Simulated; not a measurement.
# GeCs2F6, r2SCAN: a self-consistent calculation at fixed positions

Program: an electronic-structure code (development build), plane waves with its own PAW datasets. The cell matches entry 1010286 of the Crystallography Open Database, at 1.001 times its volume per atom.

## Input

Lengths are in Å, energies in eV and positions fractional. Keys for the starting density, mixing and convergence are left out.

```yaml
crystal:
  lattice:
    - [0.0, 4.495951, 4.495951]
    - [4.495951, 0.0, 4.495951]
    - [4.495951, 4.495951, 0.0]
  atoms:
    - { symbol: Ge, position: [0.0, 0.0, 0.0] }
    - { symbol: Cs, position: [0.25, 0.25, 0.25] }
    - { symbol: Cs, position: [0.75, 0.75, 0.75] }
    - { symbol: F, position: [0.8, 0.2, 0.2] }
    - { symbol: F, position: [0.2, 0.8, 0.2] }
    - { symbol: F, position: [0.2, 0.8, 0.8] }
    - { symbol: F, position: [0.8, 0.2, 0.8] }
    - { symbol: F, position: [0.2, 0.2, 0.8] }
    - { symbol: F, position: [0.8, 0.8, 0.2] }
kpoints:
  mp_grid: { grid: [4, 4, 4], shift: [0.0, 0.0, 0.0] }
magnetization:
  spin_polarized: false
scf:
  occupations: { method: fermi_dirac, width: 0.0663 }
  lower_state_search: "off"
hamiltonian:
  pseudopotentials: { kind: paw }
  xc: r2scan
basis:
  ecutwfc: 500
```

## Result

- Free energy: -20543.0332 eV per cell, -2282.5592 eV per atom (its zero depends on the PAW datasets)
- Energy extrapolated to zero smearing: -20543.0332 eV per cell
- Valence electrons: 74
- k-points at the start of the run: 8
- Spin: not polarised

Electrons near each atom are the smooth valence density's integral over a sphere (radii in Å: Ge 1.40, Cs 1.40, F 0.96). The spheres may overlap, only waves up to 11 Å⁻¹ are summed, and the values aren't ionic charges.

| Atom | Electrons |
|---|---|
| Ge 1 | 15.34 |
| Cs 2 | 6.65 |
| Cs 3 | 6.65 |
| F 4 | 6.77 |
| F 5 | 6.77 |
| F 6 | 6.77 |
| F 7 | 6.77 |
| F 8 | 6.77 |
| F 9 | 6.77 |

Long-wave Fourier components of the smooth valence density, as its integral over the cell times exp(-iG·r), in electrons:

| h k l | d, Å | Re | Im |
|---|---|---|---|
| 0 0 1 | 5.191 | 23.8 | 0.00 |
| 0 1 0 | 5.191 | 23.8 | 0.00 |
| 1 0 0 | 5.191 | 23.8 | 0.00 |
| 1 1 1 | 5.191 | 23.8 | 0.00 |
| 0 1 1 | 4.496 | 15.8 | 0.00 |
| 1 0 1 | 4.496 | 15.8 | 0.00 |
| 1 1 0 | 4.496 | 15.8 | 0.00 |
| 0 1 -1 | 3.179 | 9.34 | 0.00 |
| 1 0 -1 | 3.179 | 9.34 | 0.00 |
| 1 1 2 | 3.179 | 9.34 | 0.00 |
| 1 -1 0 | 3.179 | 9.34 | 0.00 |
| 1 2 1 | 3.179 | 9.34 | 0.00 |
| 2 1 1 | 3.179 | 9.34 | 0.00 |
| 0 1 2 | 2.711 | 6.90 | 0.00 |

This state isn't known to be the ground state.
